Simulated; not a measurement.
# W2C2, LDA with spin-orbit coupling: a self-consistent calculation at fixed positions

Program: an electronic-structure code (development build), plane waves with its own PAW datasets. The cell matches entry 2102283 of the Crystallography Open Database, at 0.966 times its volume per atom.

## Input

Lengths are in Å, energies in eV and positions fractional. Keys for the starting density, mixing and convergence are left out.

```yaml
crystal:
  lattice:
    - [2.86735325, 0.0, 2.79893935]
    - [-1.43367663, 2.48319732, 0.0]
    - [2.86735325, 0.0, -2.79893935]
  atoms:
    - { symbol: W, position: [0.0, 0.0, 0.0], spin: 1, spin_axis: [0.71559, 0.0, -0.69852] }
    - { symbol: W, position: [0.5, 0.0, 0.5], spin: 1, spin_axis: [0.71559, 0.0, -0.69852] }
    - { symbol: C, position: [0.083335, 0.33333, 0.583335] }
    - { symbol: C, position: [0.583335, 0.33333, 0.083335] }
kpoints:
  mp_grid: { grid: [5, 7, 5], shift: [0.5, 0.0, 0.5] }
magnetization:
  noncollinear: true
  spin_orbit: true
scf:
  occupations: { method: fermi_dirac, width: 0.0102 }
hamiltonian:
  pseudopotentials: { kind: paw_fr }
  xc: lda
basis:
  ecutwfc: 420
```

## Result

- Free energy: -20793.9793 eV per cell, -5198.4948 eV per atom (its zero depends on the PAW datasets)
- Energy extrapolated to zero smearing: -20793.9790 eV per cell
- Valence electrons: 36
- k-points at the start of the run: 175
- Spin: spinor wavefunctions, with every site's spin moment under 0.01 μB

Electrons near each atom are the smooth valence density's integral over a sphere (radii in Å: W 1.40, C 1.06). The spheres may overlap, only waves up to 11 Å⁻¹ are summed, and the values aren't ionic charges.

| Atom | Electrons |
|---|---|
| W 1 | 13.19 |
| W 2 | 13.19 |
| C 3 | 4.17 |
| C 4 | 4.17 |

Long-wave Fourier components of the smooth valence density, as its integral over the cell times exp(-iG·r), in electrons:

| h k l | d, Å | Re | Im |
|---|---|---|---|
| 1 0 -1 | 2.799 | 9.11 | 0.00 |
| 1 -1 1 | 2.483 | 9.54 | -3.19 |
| 1 0 1 | 2.483 | 9.55 | 3.19 |
| 0 1 0 | 2.483 | 9.55 | -3.19 |
| 0 1 -2 | 1.857 | 7.60 | -1.79 |
| 2 -1 0 | 1.857 | 7.60 | 1.79 |
| 0 0 2 | 1.857 | 7.60 | -1.79 |
| 2 0 0 | 1.857 | 7.60 | -1.79 |
| 1 1 -1 | 1.857 | 7.60 | 1.79 |
| 1 -1 -1 | 1.857 | 7.60 | -1.79 |
| 2 -1 2 | 1.434 | 3.90 | 0.00 |
| 1 -2 1 | 1.434 | 3.89 | 0.00 |
| 1 1 1 | 1.434 | 3.89 | 0.00 |
| 2 0 -2 | 1.399 | 3.50 | 0.00 |

This state isn't known to be the ground state.
